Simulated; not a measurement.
# Ag2EuSi2, a composed functional: a self-consistent calculation at fixed positions

Program: an electronic-structure code (development build), plane waves with its own PAW datasets. The cell is disordered. It was generated, and needn't be a real material.

## Input

Lengths are in Å, energies in eV and positions fractional. Keys for the starting density, mixing and convergence are left out.

```yaml
crystal:
  lattice:
    - [4.74311, -0.529988, 0.228101]
    - [-0.782175, 4.85521, -0.40415]
    - [0.181504, 0.079957, 4.518406]
  atoms:
    - { symbol: Ag, position: [0.387087, 0.659726, 0.288933] }
    - { symbol: Ag, position: [0.83295, 0.297779, 0.248991] }
    - { symbol: Eu, position: [0.8586, 0.726004, 0.776785] }
    - { symbol: Si, position: [0.433356, 0.037776, 0.917537] }
    - { symbol: Si, position: [0.162421, 0.2973, 0.670568] }
kpoints:
  mp_grid: { grid: [4, 4, 4], shift: [0.5, 0.5, 0.5] }
magnetization:
  spin_polarized: false
scf:
  occupations: { method: fermi_dirac }
  lower_state_search: "off"
hamiltonian:
  pseudopotentials: { kind: paw }
  xc: { exchange: pbe, correlation: pbe }
basis:
  ecutwfc: 420
```

## Result

- Free energy: -25212.5162 eV per cell, -5042.5032 eV per atom (its zero depends on the PAW datasets)
- Energy extrapolated to zero smearing: -25212.1024 eV per cell
- Valence electrons: 63
- k-points at the start of the run: 32
- Spin: not polarised

Electrons near each atom are the smooth valence density's integral over a sphere (radii in Å: Ag 1.40, Eu 1.40, Si 1.40). The spheres may overlap, only waves up to 11 Å⁻¹ are summed, and the values aren't ionic charges.

| Atom | Electrons |
|---|---|
| Ag 1 | 18.14 |
| Ag 2 | 18.15 |
| Eu 3 | 14.86 |
| Si 4 | 3.28 |
| Si 5 | 3.30 |

Long-wave Fourier components of the smooth valence density, as the integral over the cell of the density times exp(-iG·r), in electrons:

| h k l | d, Å | Re | Im |
|---|---|---|---|
| 0 1 0 | 4.745 | -13.6 | 8.28 |
| 1 0 0 | 4.589 | 3.10 | 10.4 |
| 0 0 1 | 4.501 | -0.66 | -15.1 |
| 1 -1 0 | 3.850 | -8.82 | 9.37 |
| 0 1 -1 | 3.349 | 13.6 | -10.6 |
| 1 0 1 | 3.330 | -1.29 | 13.4 |
| 0 1 1 | 3.187 | -7.83 | 8.82 |
| 1 0 -1 | 3.108 | 5.67 | -5.83 |
| 1 -1 1 | 3.079 | 22.2 | 15.7 |
| 1 1 0 | 2.932 | 10.4 | -8.40 |
| 1 -1 -1 | 2.793 | -19.8 | -24.0 |
| 1 1 1 | 2.472 | -18.3 | -23.1 |
| 1 1 -1 | 2.442 | 10.7 | 25.5 |
| 1 -2 0 | 2.382 | 3.41 | -18.8 |

This state isn't known to be the ground state. Spin polarisation was switched off, and a magnetic state may lie much lower.
